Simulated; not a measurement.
# Si4Co4Eu2, PBE: a self-consistent calculation at fixed positions

Program: an electronic-structure code (development build), plane waves with its own PAW datasets. The cell is a known structure type with other elements put in, then strained and with its atoms displaced. It was generated, and needn't be a real material.

## Input

Lengths are in Å, energies in eV and positions fractional. Keys for the starting density, mixing and convergence are left out.

```yaml
crystal:
  lattice:
    - [3.8e-05, 4.892449, 3.149597]
    - [0.000254, -4.891911, 3.148761]
    - [5.589035, -0.000393, -3.14892]
  atoms:
    - { symbol: Si, position: [0.664638, 0.794781, 0.214768] }
    - { symbol: Si, position: [0.05863, 0.457835, 0.274486] }
    - { symbol: Si, position: [0.31245, 0.200864, 0.749339] }
    - { symbol: Si, position: [0.955534, 0.567373, 0.753489] }
    - { symbol: Co, position: [0.757111, 0.474917, 0.984805] }
    - { symbol: Co, position: [0.967273, 0.732862, 0.474924] }
    - { symbol: Co, position: [0.228569, 0.481383, 0.989991] }
    - { symbol: Co, position: [0.023012, 0.264843, 0.498105] }
    - { symbol: Eu, position: [0.37416, 0.141119, 0.265507] }
    - { symbol: Eu, position: [0.661685, 0.883878, 0.768676] }
kpoints:
  mp_grid: { grid: [4, 4, 3], shift: [0.5, 0.5, 0.5] }
magnetization:
  spin_polarized: true
scf:
  occupations: { method: fermi_dirac, width: 0.0138 }
hamiltonian:
  pseudopotentials: { kind: paw }
  xc: pbe
basis:
  ecutwfc: 420
```

## Result

- Free energy: -40585.6095 eV per cell, -4058.5609 eV per atom (its zero depends on the PAW datasets)
- Energy extrapolated to zero smearing: -40585.6070 eV per cell
- Valence electrons: 118
- k-points at the start of the run: 24
- Spin: collinear
- Total spin moment of the cell: about 14.8 μB

Electrons near each atom are the smooth valence density's integral over a sphere (radii in Å: Si 1.40, Co 1.39, Eu 1.40). The spheres may overlap, only waves up to 11 Å⁻¹ are summed, and the values aren't ionic charges. The spin moments are the program's own, from other spheres that don't overlap.

| Atom | Electrons | Spin moment, μB |
|---|---|---|
| Si 1 | 3.62 | -0.01 |
| Si 2 | 4.09 | -0.01 |
| Si 3 | 3.74 | -0.01 |
| Si 4 | 3.83 | -0.01 |
| Co 5 | 17.16 | 0.27 |
| Co 6 | 17.10 | 0.28 |
| Co 7 | 17.18 | 0.29 |
| Co 8 | 17.15 | 0.22 |
| Eu 9 | 14.75 | 6.66 |
| Eu 10 | 14.78 | 6.65 |

Long-wave Fourier components of the smooth valence density, as its integral over the cell times exp(-iG·r), in electrons:

| h k l | d, Å | Re | Im |
|---|---|---|---|
| 0 0 1 | 5.589 | 0.61 | -0.09 |
| 1 -1 0 | 4.892 | 2.37 | 0.31 |
| 1 0 0 | 4.786 | 18.5 | 2.48 |
| 1 0 -1 | 4.786 | -9.52 | 1.68 |
| 0 1 0 | 4.786 | -17.9 | -5.19 |
| 0 1 -1 | 4.785 | -12.5 | -0.77 |
| 1 -1 -1 | 3.681 | 14.8 | 2.13 |
| 1 -1 1 | 3.681 | -23.9 | 3.13 |
| 1 1 -1 | 3.149 | 5.14 | -0.64 |
| 1 0 1 | 3.048 | -37.0 | 1.26 |
| 0 1 1 | 3.047 | -32.8 | -2.06 |
| 1 0 -2 | 3.047 | 39.2 | -3.07 |
| 0 1 -2 | 3.047 | -36.7 | -0.96 |
| 2 -1 0 | 2.804 | 11.8 | 1.27 |

This state isn't known to be the ground state.
